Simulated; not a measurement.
# La2Si3SnAl2, a composed functional: a self-consistent calculation at fixed positions

Program: an electronic-structure code (development build), plane waves with its own PAW datasets. The cell is a crystal's, with a point defect. It was generated, and needn't be a real material.

## Input

Lengths are in Å, energies in eV and positions fractional. Keys for the starting density, mixing and convergence are left out.

```yaml
crystal:
  lattice:
    - [2.240942, 3.830193, 0.031956]
    - [-2.165208, 3.786468, -0.004669]
    - [0.099829, 0.042942, 11.726199]
  atoms:
    - { symbol: La, position: [0.04768, 0.956459, 0.175752] }
    - { symbol: La, position: [0.972248, 0.998485, 0.813687] }
    - { symbol: Si, position: [0.264632, 0.446214, 0.998197] }
    - { symbol: Sn, position: [0.664357, 0.64857, 0.012986] }
    - { symbol: Si, position: [0.361174, 0.309055, 0.359568] }
    - { symbol: Si, position: [0.635228, 0.679577, 0.633423] }
    - { symbol: Al, position: [0.33618, 0.353986, 0.559133] }
    - { symbol: Al, position: [0.704796, 0.705922, 0.435175] }
kpoints:
  mp_grid: { grid: [5, 5, 2], shift: [0.5, 0.5, 0.5] }
magnetization:
  spin_polarized: false
scf:
  occupations: { method: fermi_dirac }
  lower_state_search: "off"
hamiltonian:
  pseudopotentials: { kind: paw }
  xc: { exchange: r2scan, correlation: pbesol }
basis:
  ecutwfc: 500
```

## Result

- Free energy: -21608.6459 eV per cell, -2701.0807 eV per atom (its zero depends on the PAW datasets)
- Energy extrapolated to zero smearing: -21608.6140 eV per cell
- Valence electrons: 54
- k-points at the start of the run: 25
- Spin: not polarised

Electrons near each atom are the smooth valence density's integral over a sphere (radii in Å: La 1.40, Si 1.40, Sn 1.40, Al 1.40). The spheres may overlap, only waves up to 11 Å⁻¹ are summed, and the values aren't ionic charges.

| Atom | Electrons |
|---|---|
| La 1 | 8.24 |
| La 2 | 8.15 |
| Si 3 | 3.69 |
| Sn 4 | 12.69 |
| Si 5 | 3.42 |
| Si 6 | 3.42 |
| Al 7 | 2.07 |
| Al 8 | 2.09 |

Long-wave Fourier components of the smooth valence density, as its integral over the cell times exp(-iG·r), in electrons:

| h k l | d, Å | Re | Im |
|---|---|---|---|
| 0 0 1 | 11.725 | 15.8 | -0.98 |
| 0 0 2 | 5.862 | 6.16 | -2.51 |
| 0 0 3 | 3.908 | 3.02 | -3.29 |
| 1 0 0 | 3.846 | 2.28 | 5.88 |
| 1 1 0 | 3.808 | 3.84 | -6.01 |
| 0 1 0 | 3.781 | 0.83 | 8.93 |
| 1 0 1 | 3.674 | -1.44 | 6.56 |
| 1 0 -1 | 3.635 | 4.51 | 5.29 |
| 1 1 1 | 3.629 | 2.56 | -6.28 |
| 1 1 -1 | 3.614 | 2.21 | -7.53 |
| 0 1 -1 | 3.610 | -1.33 | 7.02 |
| 0 1 1 | 3.587 | -1.31 | 8.14 |
| 1 0 2 | 3.243 | -9.34 | 6.93 |
| 1 1 2 | 3.204 | -13.4 | -7.19 |

This state isn't known to be the ground state.
